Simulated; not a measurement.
# CdGa2Se4, r2SCAN: a self-consistent calculation at fixed positions

Program: an electronic-structure code (development build), plane waves with its own PAW datasets. The cell is a known structure type with other elements put in, at an estimated volume, with no exact symmetry. It was generated, and needn't be a real material.

## Input

Lengths are in Å, energies in eV and positions fractional. Keys for the starting density, mixing and convergence are left out.

```yaml
crystal:
  lattice:
    - [-0.05036242, 5.69177371, 0.08925647]
    - [5.80630511, -0.05036242, -0.0495396]
    - [2.92598256, 2.73420326, -5.6601307]
  atoms:
    - { symbol: Cd, position: [0.998644, 0.015625, 0.009262] }
    - { symbol: Ga, position: [0.75057, 0.247071, 0.51082] }
    - { symbol: Ga, position: [0.486656, 0.498329, 0.014281] }
    - { symbol: Se, position: [0.389954, 0.412173, 0.72312] }
    - { symbol: Se, position: [0.582936, 0.133297, 0.284038] }
    - { symbol: Se, position: [0.881796, 0.884252, 0.687809] }
    - { symbol: Se, position: [0.134271, 0.610529, 0.271734] }
kpoints:
  mp_grid: { grid: [4, 4, 3], shift: [0.5, 0.0, 0.5] }
magnetization:
  spin_polarized: false
scf:
  occupations: { method: fermi_dirac }
  lower_state_search: "off"
hamiltonian:
  pseudopotentials: { kind: paw }
  xc: r2scan
basis:
  ecutwfc: 500
```

## Result

- Free energy: -37765.9633 eV per cell, -5395.1376 eV per atom (its zero depends on the PAW datasets)
- Energy extrapolated to zero smearing: -37765.9633 eV per cell
- Valence electrons: 110
- k-points at the start of the run: 24
- Spin: not polarised

Electrons near each atom are the smooth valence density's integral over a sphere (radii in Å: Cd 1.40, Ga 1.40, Se 1.40). The spheres may overlap, only waves up to 11 Å⁻¹ are summed, and the values aren't ionic charges.

| Atom | Electrons |
|---|---|
| Cd 1 | 18.63 |
| Ga 2 | 12.19 |
| Ga 3 | 11.98 |
| Se 4 | 15.06 |
| Se 5 | 15.09 |
| Se 6 | 15.09 |
| Se 7 | 15.07 |

Long-wave Fourier components of the smooth valence density, as the integral over the cell of the density times exp(-iG·r), in electrons:

| h k l | d, Å | Re | Im |
|---|---|---|---|
| 0 0 1 | 5.677 | 4.72 | -2.05 |
| 0 1 1 | 5.204 | 1.25 | 7.44 |
| 1 0 0 | 5.150 | 2.79 | 7.36 |
| 0 1 0 | 5.134 | 3.30 | -12.3 |
| 1 0 1 | 5.025 | 0.91 | -12.4 |
| 1 -1 0 | 4.098 | 16.3 | 2.56 |
| 1 1 1 | 4.029 | 16.1 | -4.69 |
| 1 -1 -1 | 3.378 | 34.4 | -40.2 |
| 1 1 0 | 3.302 | 35.2 | 45.1 |
| 1 -1 1 | 3.271 | 27.0 | 43.7 |
| 1 1 2 | 3.270 | 34.8 | -47.7 |
| 1 0 -1 | 3.197 | 7.61 | -12.9 |
| 0 1 2 | 3.195 | 12.9 | -11.6 |
| 0 1 -1 | 3.147 | 3.99 | 6.94 |

This state isn't known to be the ground state.
